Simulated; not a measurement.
# PrO2H2, PBE0: a self-consistent calculation at fixed positions

Program: an electronic-structure code (development build), plane waves with its own PAW datasets. The system is an isolated atom, molecule or cluster in a periodic box.

## Input

Lengths are in Å, energies in eV and positions fractional. Keys for the starting density, mixing and convergence are left out.

```yaml
crystal:
  lattice:
    - [16.850573, 0.0, 0.0]
    - [0.0, 16.850573, 0.0]
    - [0.0, 0.0, 16.850573]
  atoms:
    - { symbol: Pr, position: [0.5, 0.5, 0.5], spin: 2 }
    - { symbol: O, position: [0.5, 0.5, 0.663898115] }
    - { symbol: H, position: [0.5, 0.552223743, 0.688229632] }
    - { symbol: O, position: [0.5, 0.5, 0.336101885] }
    - { symbol: H, position: [0.5, 0.552223743, 0.311770368] }
kpoints:
  mp_grid: { grid: [1, 1, 1], shift: [0, 0, 0] }
magnetization:
  spin_polarized: true
scf:
  occupations: { method: fermi_dirac }
hamiltonian:
  pseudopotentials: { kind: paw }
  xc: pbe0
basis:
  ecutwfc: 420
```

## Result

- Free energy: -8100.7967 eV per cell, -1620.1593 eV per atom (its zero depends on the PAW datasets)
- Energy extrapolated to zero smearing: -8100.7967 eV per cell
- Valence electrons: 27
- k-points at the start of the run: 1
- Spin: collinear
- Total spin moment of the cell: about 3.0 μB

Electrons near each atom are the smooth valence density's integral over a sphere (radii in Å: Pr 1.40, O 0.95, H 0.66). The spheres may overlap, only waves up to 11 Å⁻¹ are summed, and the values aren't ionic charges. The spin moments are the program's own, from other spheres that don't overlap.

| Atom | Electrons | Spin moment, μB |
|---|---|---|
| Pr 1 | 10.45 | 2.84 |
| O 2 | 5.74 | -0.01 |
| H 3 | 1.06 | 0.00 |
| O 4 | 5.74 | -0.01 |
| H 5 | 1.06 | 0.00 |

Long-wave Fourier components of the smooth valence density, as its integral over the cell times exp(-iG·r), in electrons:

| h k l | d, Å | Re | Im |
|---|---|---|---|
| 0 0 1 | 16.851 | -19.0 | 0.00 |
| 0 1 0 | 16.851 | -26.5 | 0.52 |
| 1 0 0 | 16.851 | -26.5 | 0.00 |
| 0 1 1 | 11.915 | 18.6 | -0.24 |
| 0 1 -1 | 11.915 | 18.6 | -0.24 |
| 1 0 1 | 11.915 | 18.6 | 0.00 |
| 1 0 -1 | 11.915 | 18.6 | 0.00 |
| 1 1 0 | 11.915 | 26.0 | -0.51 |
| 1 -1 0 | 11.915 | 26.0 | 0.51 |
| 1 1 1 | 9.729 | -18.2 | 0.23 |
| 1 1 -1 | 9.729 | -18.2 | 0.23 |
| 1 -1 1 | 9.729 | -18.2 | -0.23 |
| 1 -1 -1 | 9.729 | -18.2 | -0.23 |
| 0 0 2 | 8.425 | 3.42 | 0.00 |

A later search on this cell and these settings reached a state 11 meV per atom lower, so the state above isn't the ground state.
